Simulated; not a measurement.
# I2Ca, r2SCAN: a self-consistent calculation at fixed positions

Program: an electronic-structure code (development build), plane waves with its own PAW datasets. The cell is a crystal's, with a point defect. It was generated, and needn't be a real material.

## Input

Lengths are in Å, energies in eV and positions fractional. Keys for the starting density, mixing and convergence are left out.

```yaml
crystal:
  lattice:
    - [2.215758, 3.851368, -0.013838]
    - [-2.268324, 3.881717, -0.015952]
    - [0.003286, -0.02672, 6.964205]
  atoms:
    - { symbol: I, position: [0.107399, 0.956115, 0.978245] }
    - { symbol: Ca, position: [0.413672, 0.308756, 0.227341] }
    - { symbol: I, position: [0.716692, 0.687943, 0.733244] }
kpoints:
  mp_grid: { grid: [5, 5, 3], shift: [0.5, 0.0, 0.0] }
magnetization:
  spin_polarized: false
scf:
  occupations: { method: fermi_dirac, width: 0.0294 }
  lower_state_search: "off"
hamiltonian:
  pseudopotentials: { kind: paw }
  xc: r2scan
basis:
  ecutwfc: 500
```

## Result

- Free energy: -16879.1589 eV per cell, -5626.3863 eV per atom (its zero depends on the PAW datasets)
- Energy extrapolated to zero smearing: -16879.1589 eV per cell
- Valence electrons: 44
- k-points at the start of the run: 38
- Spin: not polarised

Electrons near each atom are the smooth valence density's integral over a sphere (radii in Å: I 1.40, Ca 1.40). The spheres may overlap, only waves up to 11 Å⁻¹ are summed, and the values aren't ionic charges.

| Atom | Electrons |
|---|---|
| I 1 | 15.19 |
| Ca 2 | 8.29 |
| I 3 | 15.18 |

Long-wave Fourier components of the smooth valence density, as its integral over the cell times exp(-iG·r), in electrons:

| h k l | d, Å | Re | Im |
|---|---|---|---|
| 0 0 1 | 6.964 | 14.7 | 8.98 |
| 0 1 0 | 3.902 | 4.74 | 8.50 |
| 1 1 0 | 3.866 | 0.01 | -5.12 |
| 1 0 0 | 3.856 | 1.33 | 0.93 |
| 0 0 2 | 3.482 | -6.06 | -1.57 |
| 0 1 -1 | 3.411 | 27.2 | 1.79 |
| 0 1 1 | 3.397 | -5.49 | 0.31 |
| 1 1 -1 | 3.391 | -1.72 | 4.12 |
| 1 0 -1 | 3.378 | 21.2 | -12.5 |
| 1 1 1 | 3.369 | 23.7 | -9.55 |
| 1 0 1 | 3.369 | -4.97 | -4.58 |
| 0 1 -2 | 2.604 | 13.4 | -4.56 |
| 1 1 -2 | 2.597 | 14.5 | -7.00 |
| 0 1 2 | 2.592 | 12.8 | 2.20 |

This state isn't known to be the ground state.
